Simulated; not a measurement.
# HoK3O8V2, a composed functional: a self-consistent calculation at fixed positions

Program: an electronic-structure code (development build), plane waves with its own PAW datasets. The cell is strained, with displaced atoms. It was generated, and needn't be a real material.

## Input

Lengths are in Å, energies in eV and positions fractional. Keys for the starting density, mixing and convergence are left out.

```yaml
crystal:
  lattice:
    - [5.98588946, 0.01337774, -0.06865481]
    - [-2.98135925, 5.02225089, 0.07545161]
    - [-0.08889151, 0.06148312, 7.70662407]
  atoms:
    - { symbol: Ho, position: [0.00927734, 0.9995352, 0.49584659] }
    - { symbol: K, position: [0.65775467, 0.33206649, 0.70748988] }
    - { symbol: K, position: [0.33814616, 0.65662963, 0.29752562] }
    - { symbol: O, position: [0.66364387, 0.33542088, 0.03600268] }
    - { symbol: O, position: [0.32991303, 0.66986481, 0.96078862] }
    - { symbol: V, position: [0.67469779, 0.32966821, 0.24682479] }
    - { symbol: V, position: [0.33524655, 0.67089626, 0.74494711] }
    - { symbol: K, position: [0.99430186, 0.00075549, 0.99882733] }
    - { symbol: O, position: [0.16592393, 0.34024027, 0.67318219] }
    - { symbol: O, position: [0.65516389, 0.83223235, 0.67005874] }
    - { symbol: O, position: [0.16529304, 0.82544396, 0.67570162] }
    - { symbol: O, position: [0.33789726, 0.17119359, 0.33245411] }
    - { symbol: O, position: [0.8261969, 0.65760163, 0.3303773] }
    - { symbol: O, position: [0.82942996, 0.17574894, 0.33239593] }
kpoints:
  mp_grid: { grid: [4, 4, 3], shift: [0.0, 0.5, 0.5] }
magnetization:
  spin_polarized: false
scf:
  occupations: { method: fermi_dirac, width: 0.0267 }
  lower_state_search: "off"
hamiltonian:
  pseudopotentials: { kind: paw }
  xc: { exchange: rpbe, correlation: none }
basis:
  ecutwfc: 420
```

## Result

- Free energy: -26073.5731 eV per cell, -1862.3981 eV per atom (its zero depends on the PAW datasets)
- Energy extrapolated to zero smearing: -26073.5316 eV per cell
- Valence electrons: 122
- k-points at the start of the run: 24
- Spin: not polarised

Electrons near each atom are the smooth valence density's integral over a sphere (radii in Å: Ho 1.40, K 1.40, O 0.95, V 1.40). The spheres may overlap, only waves up to 11 Å⁻¹ are summed, and the values aren't ionic charges.

| Atom | Electrons |
|---|---|
| Ho 1 | 19.20 |
| K 2 | 7.86 |
| K 3 | 7.86 |
| O 4 | 5.74 |
| O 5 | 5.70 |
| V 6 | 14.55 |
| V 7 | 14.62 |
| K 8 | 7.79 |
| O 9 | 5.73 |
| O 10 | 5.72 |
| O 11 | 5.76 |
| O 12 | 5.70 |
| O 13 | 5.72 |
| O 14 | 5.77 |

Long-wave Fourier components of the smooth valence density, as the integral over the cell of the density times exp(-iG·r), in electrons:

| h k l | d, Å | Re | Im |
|---|---|---|---|
| 0 0 1 | 7.704 | -21.2 | 0.02 |
| 1 0 0 | 5.154 | 5.82 | -0.61 |
| 1 -1 0 | 5.132 | 5.60 | -0.37 |
| 0 1 0 | 5.028 | 5.71 | -0.23 |
| 1 -1 -1 | 4.328 | 0.94 | 0.93 |
| 1 0 -1 | 4.307 | -32.7 | 2.29 |
| 1 0 1 | 4.261 | 2.51 | 0.60 |
| 0 1 1 | 4.242 | -32.7 | -0.09 |
| 1 -1 1 | 4.217 | -31.8 | -0.28 |
| 0 1 -1 | 4.180 | 2.51 | -0.48 |
| 0 0 2 | 3.852 | -15.1 | 0.94 |
| 1 -1 -2 | 3.123 | 26.9 | -2.22 |
| 1 0 -2 | 3.103 | 23.8 | -1.76 |
| 0 1 2 | 3.082 | 24.4 | 0.88 |

This state isn't known to be the ground state. Spin polarisation was switched off, and a magnetic state may lie much lower.
